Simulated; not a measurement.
# O6W2, a composed functional +U: a self-consistent calculation at fixed positions

Program: an electronic-structure code (development build), plane waves with its own PAW datasets. The cell is strained, with displaced atoms. It was generated, and needn't be a real material.

## Input

Lengths are in Å, energies in eV and positions fractional. Keys for the starting density, mixing and convergence are left out.

```yaml
crystal:
  lattice:
    - [5.64425172, 0.14062076, 0.04804803]
    - [0.14062076, 5.635771, 0.00655717]
    - [0.03237493, 0.00441825, 3.77809313]
  atoms:
    - { symbol: O, position: [0.25666731, 0.24761031, 0.48954115], spin: 0.0 }
    - { symbol: O, position: [0.73508564, 0.74613306, 0.52845322], spin: 0.0 }
    - { symbol: W, position: [0.25038306, 0.24918205, 0.93115336], spin: 1.0 }
    - { symbol: W, position: [0.75193537, 0.74070511, 0.07725033], spin: 1.0 }
    - { symbol: O, position: [0.00560673, 0.9840363, 0.99683071], spin: 0.0 }
    - { symbol: O, position: [0.49700678, 0.00156465, 0.99831234], spin: 0.0 }
    - { symbol: O, position: [0.49999385, 0.49267666, 0.00336454], spin: 0.0 }
    - { symbol: O, position: [0.99478877, 0.50441127, 0.99905506], spin: 0.0 }
kpoints:
  mp_grid: { grid: [3, 3, 5], shift: [0.0, 0.5, 0.5] }
magnetization:
  spin_polarized: true
scf:
  occupations: { method: fermi_dirac }
hamiltonian:
  pseudopotentials: { kind: paw }
  xc:
    exchange: { pbe: { weight: 1.0, kappa: 0.691, mu: 0.2041 } }
    correlation: pbe
  hubbard:
    projectors: all-electron-ortho-atomic
    sites: [{ species: W, l: d, u_eff: 3.34 }]
basis:
  ecutwfc: 420
```

## Result

- Free energy: -24105.5480 eV per cell, -3013.1935 eV per atom (its zero depends on the PAW datasets)
- Energy extrapolated to zero smearing: -24105.5470 eV per cell
- Valence electrons: 64
- k-points at the start of the run: 23
- Spin: collinear, with every site's spin moment under 0.01 μB

Electrons near each atom are the smooth valence density's integral over a sphere (radii in Å: O 0.95, W 1.40). The spheres may overlap, only waves up to 11 Å⁻¹ are summed, and the values aren't ionic charges.

| Atom | Electrons |
|---|---|
| O 1 | 5.93 |
| O 2 | 5.89 |
| W 3 | 13.29 |
| W 4 | 13.24 |
| O 5 | 5.62 |
| O 6 | 5.71 |
| O 7 | 5.64 |
| O 8 | 5.76 |

Long-wave Fourier components of the smooth valence density, as its integral over the cell times exp(-iG·r), in electrons:

| h k l | d, Å | Re | Im |
|---|---|---|---|
| 1 0 0 | 5.638 | -0.68 | -0.13 |
| 0 1 0 | 5.630 | -0.62 | 0.40 |
| 1 1 0 | 4.087 | -28.5 | -0.39 |
| 1 -1 0 | 3.889 | 27.7 | -2.05 |
| 0 0 1 | 3.778 | 25.7 | 0.24 |
| 1 0 1 | 3.163 | 6.23 | -0.16 |
| 0 1 1 | 3.139 | 5.16 | 0.60 |
| 0 1 -1 | 3.135 | -5.80 | -0.22 |
| 1 0 -1 | 3.114 | -4.80 | -0.25 |
| 2 0 0 | 2.819 | -4.47 | -0.05 |
| 0 2 0 | 2.815 | -4.59 | -0.27 |
| 1 1 1 | 2.793 | -3.27 | 0.27 |
| 1 1 -1 | 2.756 | -3.10 | 0.77 |
| 1 -1 1 | 2.724 | 2.66 | -1.53 |

This state isn't known to be the ground state.
